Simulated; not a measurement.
# Na2Au2O4, r2SCAN: a self-consistent calculation at fixed positions

Program: an electronic-structure code (development build), plane waves with its own PAW datasets. The cell matches entry 8101055 of the Crystallography Open Database, at 1.010 times its volume per atom.

## Input

Lengths are in Å, energies in eV and positions fractional. Keys for the starting density, mixing and convergence are left out.

```yaml
crystal:
  lattice:
    - [3.908796, 0.0, 0.0]
    - [1.954398, -5.705762, 0.0]
    - [0.0, 0.0, -5.704257]
  atoms:
    - { symbol: Na, position: [0.312, 0.376, 0.75] }
    - { symbol: Na, position: [0.688, 0.624, 0.25] }
    - { symbol: Au, position: [0.984, 0.032, 0.75] }
    - { symbol: Au, position: [0.016, 0.968, 0.25] }
    - { symbol: O, position: [0.118, 0.764, 0.0] }
    - { symbol: O, position: [0.882, 0.236, 0.5] }
    - { symbol: O, position: [0.882, 0.236, 0.0] }
    - { symbol: O, position: [0.118, 0.764, 0.5] }
kpoints:
  mp_grid: { grid: [5, 3, 3], shift: [0.0, 0.0, 0.5] }
magnetization:
  spin_polarized: false
scf:
  occupations: { method: methfessel_paxton, width: 0.1698 }
  lower_state_search: "off"
hamiltonian:
  pseudopotentials: { kind: paw }
  xc: r2scan
basis:
  ecutwfc: 500
```

## Result

- Free energy: -31572.8129 eV per cell, -3946.6016 eV per atom (its zero depends on the PAW datasets)
- Energy extrapolated to zero smearing: -31572.8129 eV per cell
- Valence electrons: 80
- k-points at the start of the run: 16
- Spin: not polarised

Electrons near each atom are the smooth valence density's integral over a sphere (radii in Å: Na 1.40, Au 1.40, O 0.95). The spheres may overlap, only waves up to 11 Å⁻¹ are summed, and the values aren't ionic charges.

| Atom | Electrons |
|---|---|
| Na 1 | 8.28 |
| Na 2 | 8.28 |
| Au 3 | 18.65 |
| Au 4 | 18.65 |
| O 5 | 5.74 |
| O 6 | 5.74 |
| O 7 | 5.74 |
| O 8 | 5.74 |

Long-wave Fourier components of the smooth valence density, as the integral over the cell of the density times exp(-iG·r), in electrons:

| h k l | d, Å | Re | Im |
|---|---|---|---|
| 0 1 0 | 5.706 | 22.4 | 0.00 |
| 0 1 1 | 4.034 | 16.0 | 0.00 |
| 0 1 -1 | 4.034 | -16.0 | 0.00 |
| 1 0 0 | 3.698 | 35.9 | 0.00 |
| 1 1 0 | 3.698 | 35.9 | 0.00 |
| 1 0 1 | 3.103 | 10.1 | 0.00 |
| 1 0 -1 | 3.103 | -10.1 | 0.00 |
| 1 1 1 | 3.103 | -10.1 | 0.00 |
| 1 1 -1 | 3.103 | 10.1 | 0.00 |
| 0 2 0 | 2.853 | 3.39 | 0.00 |
| 0 0 2 | 2.852 | -17.8 | 0.00 |
| 1 2 0 | 2.726 | 21.7 | 0.00 |
| 1 -1 0 | 2.726 | 21.7 | 0.00 |
| 0 2 1 | 2.552 | -4.57 | 0.00 |

This state isn't known to be the ground state.
